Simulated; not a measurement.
# Co2Sn2Ni2, PBE: a self-consistent calculation at fixed positions

Program: an electronic-structure code (development build), plane waves with its own PAW datasets. The cell is a crystal's, with a point defect. It was generated, and needn't be a real material.

## Input

Lengths are in Å, energies in eV and positions fractional. Keys for the starting density, mixing and convergence are left out.

```yaml
crystal:
  lattice:
    - [2.115652, 3.680392, -0.054259]
    - [-2.047075, 3.640798, -0.057427]
    - [0.004005, -0.08151, 5.111535]
  atoms:
    - { symbol: Co, position: [0.320719, 0.322262, 0.25424] }
    - { symbol: Sn, position: [0.640699, 0.704958, 0.740439] }
    - { symbol: Ni, position: [0.327812, 0.317091, 0.737429] }
    - { symbol: Ni, position: [0.711554, 0.650432, 0.286522] }
    - { symbol: Sn, position: [0.027183, 0.994181, 0.030825] }
    - { symbol: Co, position: [0.980713, 0.999175, 0.516861] }
kpoints:
  mp_grid: { grid: [5, 5, 4], shift: [0.0, 0.5, 0.0] }
magnetization:
  spin_polarized: false
scf:
  occupations: { method: fermi_dirac }
  lower_state_search: "off"
hamiltonian:
  pseudopotentials: { kind: paw }
  xc: pbe
basis:
  ecutwfc: 420
```

## Result

- Free energy: -33977.8972 eV per cell, -5662.9829 eV per atom (its zero depends on the PAW datasets)
- Energy extrapolated to zero smearing: -33977.7918 eV per cell
- Valence electrons: 98
- k-points at the start of the run: 51
- Spin: not polarised

Electrons near each atom are the smooth valence density's integral over a sphere (radii in Å: Co 1.39, Sn 1.40, Ni 1.38). The spheres may overlap, only waves up to 11 Å⁻¹ are summed, and the values aren't ionic charges.

| Atom | Electrons |
|---|---|
| Co 1 | 16.94 |
| Sn 2 | 12.88 |
| Ni 3 | 18.23 |
| Ni 4 | 18.10 |
| Sn 5 | 12.63 |
| Co 6 | 16.94 |

Long-wave Fourier components of the smooth valence density, as its integral over the cell times exp(-iG·r), in electrons:

| h k l | d, Å | Re | Im |
|---|---|---|---|
| 0 0 1 | 5.110 | -10.2 | -4.13 |
| 1 1 0 | 3.659 | -9.59 | 3.88 |
| 1 0 0 | 3.648 | 0.58 | -3.80 |
| 0 1 0 | 3.589 | -0.20 | -4.45 |
| 1 1 -1 | 3.020 | 3.28 | -4.27 |
| 1 0 -1 | 2.988 | -9.69 | -1.86 |
| 0 1 -1 | 2.961 | -6.17 | -6.75 |
| 1 0 1 | 2.950 | 3.85 | -8.13 |
| 1 1 1 | 2.932 | -6.14 | 2.32 |
| 0 1 1 | 2.914 | 2.03 | 3.76 |
| 0 0 2 | 2.555 | -24.2 | -1.78 |
| 1 1 -2 | 2.126 | 33.3 | 2.49 |
| 2 1 0 | 2.122 | 51.1 | 0.52 |
| 1 0 -2 | 2.106 | 35.3 | 9.37 |

This state isn't known to be the ground state.
